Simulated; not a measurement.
# V2Se6Hf2, r2SCAN: a self-consistent calculation at fixed positions

Program: an electronic-structure code (development build), plane waves with its own PAW datasets. The cell is a stack of two films. It was generated, and needn't be a real material.

## Input

Lengths are in Å, energies in eV and positions fractional. Keys for the starting density, mixing and convergence are left out.

```yaml
crystal:
  lattice:
    - [3.572948, -0.022289, -0.04865]
    - [1.76717, 3.00086, -0.024018]
    - [-0.249423, 0.00182, 17.838741]
  atoms:
    - { symbol: V, position: [0.732703, 0.694965, 0.034546] }
    - { symbol: V, position: [0.750911, 0.646942, 0.217344] }
    - { symbol: Se, position: [0.088101, 0.954171, 0.120491] }
    - { symbol: Se, position: [0.345418, 0.365015, 0.300432] }
    - { symbol: Hf, position: [0.87908, 0.059226, 0.508828] }
    - { symbol: Hf, position: [0.520046, 0.713431, 0.816874] }
    - { symbol: Se, position: [0.178858, 0.403011, 0.418245] }
    - { symbol: Se, position: [0.920266, 0.017552, 0.744707] }
    - { symbol: Se, position: [0.551919, 0.722179, 0.580414] }
    - { symbol: Se, position: [0.137886, 0.431135, 0.889525] }
kpoints:
  mp_grid: { grid: [6, 6, 1], shift: [0.0, 0.5, 0.5] }
magnetization:
  spin_polarized: false
scf:
  occupations: { method: fermi_dirac, width: 0.0285 }
  lower_state_search: "off"
hamiltonian:
  pseudopotentials: { kind: paw }
  xc: r2scan
basis:
  ecutwfc: 500
```

## Result

- Free energy: -70171.8374 eV per cell, -7017.1837 eV per atom (its zero depends on the PAW datasets)
- Energy extrapolated to zero smearing: -70171.8310 eV per cell
- Valence electrons: 174
- k-points at the start of the run: 18
- Spin: not polarised

Electrons near each atom are the smooth valence density's integral over a sphere (radii in Å: V 1.40, Se 1.40, Hf 1.40). The spheres may overlap, only waves up to 11 Å⁻¹ are summed, and the values aren't ionic charges.

| Atom | Electrons |
|---|---|
| V 1 | 11.86 |
| V 2 | 12.14 |
| Se 3 | 15.28 |
| Se 4 | 15.45 |
| Hf 5 | 24.51 |
| Hf 6 | 24.84 |
| Se 7 | 15.57 |
| Se 8 | 15.67 |
| Se 9 | 15.59 |
| Se 10 | 15.65 |

Long-wave Fourier components of the smooth valence density, as its integral over the cell times exp(-iG·r), in electrons:

| h k l | d, Å | Re | Im |
|---|---|---|---|
| 0 0 1 | 17.834 | -9.44 | 9.48 |
| 0 0 2 | 8.917 | 0.02 | 13.4 |
| 0 0 3 | 5.945 | -46.6 | -5.24 |
| 0 0 4 | 4.458 | 11.8 | -34.0 |
| 0 0 5 | 3.567 | -4.85 | -1.90 |
| 1 0 0 | 3.089 | 8.89 | 6.79 |
| 1 0 -1 | 3.056 | 9.96 | 4.87 |
| 1 1 0 | 3.055 | 0.76 | -8.43 |
| 1 0 1 | 3.032 | -13.4 | -12.6 |
| 1 1 -1 | 3.023 | -32.5 | -29.1 |
| 0 1 0 | 3.012 | -2.26 | 18.8 |
| 1 1 1 | 3.000 | 4.92 | -1.60 |
| 0 0 6 | 2.972 | -6.56 | -2.38 |
| 0 1 -1 | 2.970 | 6.39 | 8.91 |

This state isn't known to be the ground state.
